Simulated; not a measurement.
# SbSe4Na3Re2ZnAu4, a composed functional: a self-consistent calculation at fixed positions

Program: an electronic-structure code (development build), plane waves with its own PAW datasets. The cell is a stack of two films. It was generated, and needn't be a real material.

## Input

Lengths are in Å, energies in eV and positions fractional. Keys for the starting density, mixing and convergence are left out.

```yaml
crystal:
  lattice:
    - [5.871197, 0.158399, 0.028943]
    - [2.553651, 6.211382, -0.082624]
    - [0.053882, -0.171002, 10.675547]
  atoms:
    - { symbol: Sb, position: [0.895689, 0.820271, 0.108557] }
    - { symbol: Se, position: [0.903003, 0.199096, 0.106196] }
    - { symbol: Se, position: [0.596374, 0.131985, 0.44743] }
    - { symbol: Se, position: [0.087785, 0.629051, 0.31598] }
    - { symbol: Se, position: [0.52429, 0.824555, 0.10788] }
    - { symbol: Na, position: [0.649194, 0.573415, 0.382953] }
    - { symbol: Na, position: [0.417693, 0.320221, 0.105293] }
    - { symbol: Na, position: [0.157689, 0.068569, 0.382308] }
    - { symbol: Re, position: [0.341567, 0.538566, 0.689508] }
    - { symbol: Zn, position: [0.761961, 0.727512, 0.87759] }
    - { symbol: Re, position: [0.050359, 0.133471, 0.786232] }
    - { symbol: Au, position: [0.243549, 0.231528, 0.644256] }
    - { symbol: Au, position: [0.946042, 0.832309, 0.738395] }
    - { symbol: Au, position: [0.652155, 0.427455, 0.833773] }
    - { symbol: Au, position: [0.350227, 0.032148, 0.926071] }
kpoints:
  mp_grid: { grid: [4, 3, 2], shift: [0.5, 0.5, 0.5] }
magnetization:
  spin_polarized: false
scf:
  occupations: { method: gaussian, width: 0.0111 }
  lower_state_search: "off"
hamiltonian:
  pseudopotentials: { kind: paw }
  xc: { exchange: { slater: 0.12, b88: 0.88 }, correlation: pbe }
basis:
  ecutwfc: 420
```

## Result

- Free energy: -110369.6443 eV per cell, -7357.9763 eV per atom (its zero depends on the PAW datasets)
- Energy extrapolated to zero smearing: -110369.6439 eV per cell
- Valence electrons: 224
- k-points at the start of the run: 12
- Spin: not polarised

Electrons near each atom are the smooth valence density's integral over a sphere (radii in Å: Sb 1.40, Se 1.40, Na 1.40, Re 1.40, Zn 1.40, Au 1.40). The spheres may overlap, only waves up to 11 Å⁻¹ are summed, and the values aren't ionic charges.

| Atom | Electrons |
|---|---|
| Sb 1 | 13.45 |
| Se 2 | 14.97 |
| Se 3 | 14.80 |
| Se 4 | 14.95 |
| Se 5 | 15.48 |
| Na 6 | 8.18 |
| Na 7 | 8.33 |
| Na 8 | 8.20 |
| Re 9 | 13.76 |
| Zn 10 | 11.95 |
| Re 11 | 14.45 |
| Au 12 | 18.32 |
| Au 13 | 18.27 |
| Au 14 | 18.21 |
| Au 15 | 18.29 |

Long-wave Fourier components of the smooth valence density, as its integral over the cell times exp(-iG·r), in electrons:

| h k l | d, Å | Re | Im |
|---|---|---|---|
| 0 0 1 | 10.671 | 27.4 | 27.2 |
| 0 1 0 | 6.138 | 19.2 | -5.15 |
| 0 1 -1 | 5.395 | 1.48 | 16.9 |
| 1 0 0 | 5.369 | 3.50 | -0.07 |
| 0 0 2 | 5.336 | -23.7 | 4.24 |
| 0 1 1 | 5.249 | 28.0 | 12.1 |
| 1 1 0 | 5.225 | -9.89 | 3.58 |
| 1 0 1 | 4.838 | 9.06 | 22.0 |
| 1 0 -1 | 4.755 | -13.6 | 18.6 |
| 1 1 -1 | 4.704 | -10.1 | -29.3 |
| 1 1 1 | 4.681 | 5.12 | -21.0 |
| 0 1 -2 | 4.092 | 31.2 | -9.74 |
| 0 1 2 | 3.965 | 15.9 | -21.4 |
| 1 0 2 | 3.826 | -49.1 | 2.36 |

This state isn't known to be the ground state.
